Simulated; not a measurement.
# Yb2, PBE: a self-consistent calculation at fixed positions

Program: an electronic-structure code (development build), plane waves with its own PAW datasets. The cell is a known structure type with other elements put in, at an estimated volume. It was generated, and needn't be a real material.

## Input

Lengths are in Å, energies in eV and positions fractional. Keys for the starting density, mixing and convergence are left out.

```yaml
crystal:
  lattice:
    - [1.702409, 2.948655, 0.0]
    - [-1.702409, 2.948655, 0.0]
    - [0.0, 0.0, 5.495007]
  atoms:
    - { symbol: Yb, position: [0.33333, 0.33334, 0.25] }
    - { symbol: Yb, position: [0.66666, 0.66667, 0.75] }
kpoints:
  mp_grid: { grid: [6, 6, 4], shift: [0.0, 0.0, 0.0] }
magnetization:
  spin_polarized: false
scf:
  occupations: { method: fermi_dirac }
  lower_state_search: "off"
hamiltonian:
  pseudopotentials: { kind: paw }
  xc: pbe
basis:
  ecutwfc: 420
```

## Result

- Free energy: -27589.8094 eV per cell, -13794.9047 eV per atom (its zero depends on the PAW datasets)
- Energy extrapolated to zero smearing: -27589.7280 eV per cell
- Valence electrons: 48
- k-points at the start of the run: 21
- Spin: not polarised

Electrons near each atom are the smooth valence density's integral over a sphere (radii in Å: Yb 1.40). The spheres may overlap, only waves up to 11 Å⁻¹ are summed, and the values aren't ionic charges.

| Atom | Electrons |
|---|---|
| Yb 1 | 22.14 |
| Yb 2 | 22.14 |

Long-wave Fourier components of the smooth valence density, as its integral over the cell times exp(-iG·r), in electrons:

| h k l | d, Å | Re | Im |
|---|---|---|---|
| 0 1 0 | 2.949 | -16.2 | 0.00 |
| 1 0 0 | 2.949 | -16.2 | 0.00 |
| 1 1 0 | 2.949 | -16.2 | 0.00 |
| 0 0 2 | 2.748 | -31.0 | 0.00 |
| 0 1 1 | 2.598 | -25.9 | 0.00 |
| 0 1 -1 | 2.598 | 25.9 | 0.00 |
| 1 0 1 | 2.598 | -25.9 | 0.00 |
| 1 0 -1 | 2.598 | 25.9 | 0.00 |
| 1 1 1 | 2.598 | 25.9 | 0.00 |
| 1 1 -1 | 2.598 | -25.9 | 0.00 |
| 0 1 2 | 2.010 | 12.0 | 0.00 |
| 0 1 -2 | 2.010 | 12.0 | 0.00 |
| 1 0 2 | 2.010 | 12.0 | 0.00 |
| 1 0 -2 | 2.010 | 12.0 | 0.00 |

This state isn't known to be the ground state.
